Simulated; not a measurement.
# Co2Pd4O6, r2SCAN: a self-consistent calculation at fixed positions

Program: an electronic-structure code (development build), plane waves with its own PAW datasets. The cell is a known structure type with other elements put in, at an estimated volume. It was generated, and needn't be a real material.

## Input

Lengths are in Å, energies in eV and positions fractional. Keys for the starting density, mixing and convergence are left out.

```yaml
crystal:
  lattice:
    - [4.0179707, 0.0, 0.0]
    - [0.0, 9.39200705, 0.0]
    - [0.0, 0.0, 3.20433171]
  atoms:
    - { symbol: Co, position: [0.25, 0.25, 0.369] }
    - { symbol: Co, position: [0.75, 0.75, 0.631] }
    - { symbol: Pd, position: [0.75, 0.086, 0.82] }
    - { symbol: Pd, position: [0.75, 0.414, 0.82] }
    - { symbol: Pd, position: [0.25, 0.914, 0.18] }
    - { symbol: Pd, position: [0.25, 0.586, 0.18] }
    - { symbol: O, position: [0.75, 0.25, 0.453] }
    - { symbol: O, position: [0.25, 0.75, 0.547] }
    - { symbol: O, position: [0.25, 0.094, 0.869] }
    - { symbol: O, position: [0.25, 0.406, 0.869] }
    - { symbol: O, position: [0.75, 0.906, 0.131] }
    - { symbol: O, position: [0.75, 0.594, 0.131] }
kpoints:
  mp_grid: { grid: [5, 2, 6], shift: [0.5, 0.0, 0.0] }
magnetization:
  spin_polarized: false
scf:
  occupations: { method: fermi_dirac }
  lower_state_search: "off"
hamiltonian:
  pseudopotentials: { kind: paw }
  xc: r2scan
basis:
  ecutwfc: 500
```

## Result

- Free energy: -41604.1768 eV per cell, -3467.0147 eV per atom (its zero depends on the PAW datasets)
- Energy extrapolated to zero smearing: -41604.0583 eV per cell
- Valence electrons: 142
- k-points at the start of the run: 24
- Spin: not polarised

Electrons near each atom are the smooth valence density's integral over a sphere (radii in Å: Co 1.39, Pd 1.40, O 0.95). The spheres may overlap, only waves up to 11 Å⁻¹ are summed, and the values aren't ionic charges.

| Atom | Electrons |
|---|---|
| Co 1 | 16.63 |
| Co 2 | 16.63 |
| Pd 3 | 17.89 |
| Pd 4 | 17.89 |
| Pd 5 | 17.89 |
| Pd 6 | 17.89 |
| O 7 | 5.79 |
| O 8 | 5.79 |
| O 9 | 5.77 |
| O 10 | 5.77 |
| O 11 | 5.77 |
| O 12 | 5.77 |

Long-wave Fourier components of the smooth valence density, as its integral over the cell times exp(-iG·r), in electrons:

| h k l | d, Å | Re | Im |
|---|---|---|---|
| 0 2 0 | 4.696 | -4.11 | 0.00 |
| 1 1 0 | 3.694 | -1.04 | 0.00 |
| 1 -1 0 | 3.694 | 1.04 | 0.00 |
| 0 0 1 | 3.204 | 6.77 | 0.00 |
| 0 1 1 | 3.033 | 7.81 | 0.00 |
| 0 1 -1 | 3.033 | -7.81 | 0.00 |
| 0 2 1 | 2.647 | 35.7 | 0.00 |
| 0 2 -1 | 2.647 | 35.7 | 0.00 |
| 1 0 1 | 2.505 | -38.8 | 0.00 |
| 1 0 -1 | 2.505 | 38.8 | 0.00 |
| 1 3 0 | 2.470 | 39.0 | 0.00 |
| 1 -3 0 | 2.470 | -39.0 | 0.00 |
| 1 1 1 | 2.421 | 10.7 | 0.00 |
| 1 1 -1 | 2.421 | 10.7 | 0.00 |

This state isn't known to be the ground state.
